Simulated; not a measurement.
# Cu4F6O4, a composed functional: a self-consistent calculation at fixed positions

Program: an electronic-structure code (development build), plane waves with its own PAW datasets. The cell is a known structure type with other elements put in, at an estimated volume. It was generated, and needn't be a real material.

## Input

Lengths are in Å, energies in eV and positions fractional. Keys for the starting density, mixing and convergence are left out.

```yaml
crystal:
  lattice:
    - [5.02375285, 0.0, 0.0]
    - [-0.03205842, 5.53310191, 0.0]
    - [-2.27764932, -2.1529165, 5.9041098]
  atoms:
    - { symbol: Cu, position: [0.58, 0.68111, 0.67621] }
    - { symbol: Cu, position: [0.42, 0.31889, 0.32379] }
    - { symbol: Cu, position: [0.92495, 0.807, 0.31351] }
    - { symbol: Cu, position: [0.07505, 0.193, 0.68649] }
    - { symbol: F, position: [0.8866, 0.7472, 0.992] }
    - { symbol: F, position: [0.1134, 0.2528, 0.008] }
    - { symbol: F, position: [0.4284, 0.028, 0.7853] }
    - { symbol: F, position: [0.5716, 0.972, 0.2147] }
    - { symbol: F, position: [0.3357, 0.5294, 0.8037] }
    - { symbol: F, position: [0.6643, 0.4706, 0.1963] }
    - { symbol: O, position: [0.7617, 0.3583, 0.605] }
    - { symbol: O, position: [0.2383, 0.6417, 0.395] }
    - { symbol: O, position: [0.8454, 0.8597, 0.5928] }
    - { symbol: O, position: [0.1546, 0.1403, 0.4072] }
kpoints:
  mp_grid: { grid: [4, 4, 3], shift: [0.5, 0.0, 0.0] }
magnetization:
  spin_polarized: false
scf:
  occupations: { method: cold, width: 0.0485 }
  lower_state_search: "off"
hamiltonian:
  pseudopotentials: { kind: paw }
  xc: { exchange: { pbe: 0.11, rpbe: 0.89 }, correlation: lyp }
basis:
  ecutwfc: 420
```

## Result

- Free energy: -33649.7616 eV per cell, -2403.5544 eV per atom (its zero depends on the PAW datasets)
- Energy extrapolated to zero smearing: -33649.7625 eV per cell
- Valence electrons: 142
- k-points at the start of the run: 24
- Spin: not polarised

Electrons near each atom are the smooth valence density's integral over a sphere (radii in Å: Cu 1.40, F 0.96, O 0.95). The spheres may overlap, only waves up to 11 Å⁻¹ are summed, and the values aren't ionic charges.

| Atom | Electrons |
|---|---|
| Cu 1 | 18.76 |
| Cu 2 | 18.76 |
| Cu 3 | 19.15 |
| Cu 4 | 19.15 |
| F 5 | 6.61 |
| F 6 | 6.61 |
| F 7 | 6.61 |
| F 8 | 6.61 |
| F 9 | 6.61 |
| F 10 | 6.61 |
| O 11 | 5.50 |
| O 12 | 5.50 |
| O 13 | 5.47 |
| O 14 | 5.47 |

Long-wave Fourier components of the smooth valence density, as its integral over the cell times exp(-iG·r), in electrons:

| h k l | d, Å | Re | Im |
|---|---|---|---|
| 0 0 1 | 5.904 | -26.4 | 0.00 |
| 0 1 0 | 5.198 | -2.46 | 0.00 |
| 0 1 -1 | 4.802 | -1.79 | 0.00 |
| 1 0 0 | 4.684 | -1.17 | 0.00 |
| 1 0 -1 | 4.559 | -2.71 | 0.00 |
| 1 -1 0 | 3.727 | 51.4 | 0.00 |
| 1 1 -1 | 3.691 | -57.7 | 0.00 |
| 0 1 1 | 3.371 | 1.17 | 0.00 |
| 1 1 0 | 3.276 | -12.0 | 0.00 |
| 1 -1 -1 | 3.213 | 19.8 | 0.00 |
| 1 0 1 | 3.155 | 4.37 | 0.00 |
| 1 -1 1 | 3.093 | -47.5 | 0.00 |
| 0 1 -2 | 3.056 | -0.18 | 0.00 |
| 1 0 -2 | 3.042 | -3.23 | 0.00 |

This state isn't known to be the ground state.
